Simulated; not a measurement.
# LiAsF6, RPBE: a self-consistent calculation at fixed positions

Program: an electronic-structure code (development build), plane waves with its own PAW datasets. The cell is a known structure type with other elements put in, then strained and with its atoms displaced. It was generated, and needn't be a real material.

## Input

Lengths are in Å, energies in eV and positions fractional. Keys for the starting density, mixing and convergence are left out.

```yaml
crystal:
  lattice:
    - [2.593025, 4.522107, -0.018453]
    - [-2.551593, 4.498187, -0.007069]
    - [-0.024059, -3.02003, 4.680749]
  atoms:
    - { symbol: Li, position: [0.463409, 0.482605, 0.515688] }
    - { symbol: As, position: [0.000988, 0.977977, 0.002342] }
    - { symbol: F, position: [0.23931, 0.871386, 0.747967] }
    - { symbol: F, position: [0.638302, 0.230549, 0.776076] }
    - { symbol: F, position: [0.913339, 0.581064, 0.714774] }
    - { symbol: F, position: [0.73972, 0.119722, 0.236129] }
    - { symbol: F, position: [0.355205, 0.751046, 0.250443] }
    - { symbol: F, position: [0.117067, 0.36174, 0.286031] }
kpoints:
  mp_grid: { grid: [4, 4, 4], shift: [0.0, 0.0, 0.5] }
magnetization:
  spin_polarized: false
scf:
  occupations: { method: fermi_dirac }
  lower_state_search: "off"
hamiltonian:
  pseudopotentials: { kind: paw }
  xc: rpbe
basis:
  ecutwfc: 420
```

## Result

- Free energy: -9930.0198 eV per cell, -1241.2525 eV per atom (its zero depends on the PAW datasets)
- Energy extrapolated to zero smearing: -9930.0198 eV per cell
- Valence electrons: 60
- k-points at the start of the run: 32
- Spin: not polarised

Electrons near each atom are the smooth valence density's integral over a sphere (radii in Å: Li 1.40, As 1.40, F 0.96). The spheres may overlap, only waves up to 11 Å⁻¹ are summed, and the values aren't ionic charges.

| Atom | Electrons |
|---|---|
| Li 1 | 3.35 |
| As 2 | 14.28 |
| F 3 | 6.62 |
| F 4 | 6.65 |
| F 5 | 6.59 |
| F 6 | 6.62 |
| F 7 | 6.64 |
| F 8 | 6.63 |

Long-wave Fourier components of the smooth valence density, as its integral over the cell times exp(-iG·r), in electrons:

| h k l | d, Å | Re | Im |
|---|---|---|---|
| 0 0 1 | 4.672 | 8.38 | -0.02 |
| 1 1 -1 | 4.300 | 13.3 | 2.14 |
| 1 0 0 | 4.265 | 11.6 | -1.68 |
| 0 1 0 | 4.244 | 9.43 | -0.09 |
| 1 0 -1 | 3.790 | 14.2 | 1.02 |
| 1 1 0 | 3.783 | 17.9 | 2.60 |
| 0 1 -1 | 3.756 | 19.0 | 1.91 |
| 1 1 -2 | 2.775 | 5.59 | 1.75 |
| 0 1 1 | 2.755 | 9.53 | -0.48 |
| 1 0 1 | 2.753 | 4.75 | 2.53 |
| 2 1 -1 | 2.606 | -0.10 | 1.67 |
| 1 2 -1 | 2.585 | -3.71 | -0.09 |
| 1 -1 0 | 2.572 | -6.88 | -0.38 |
| 1 0 -2 | 2.385 | 3.73 | 1.63 |

This state isn't known to be the ground state.
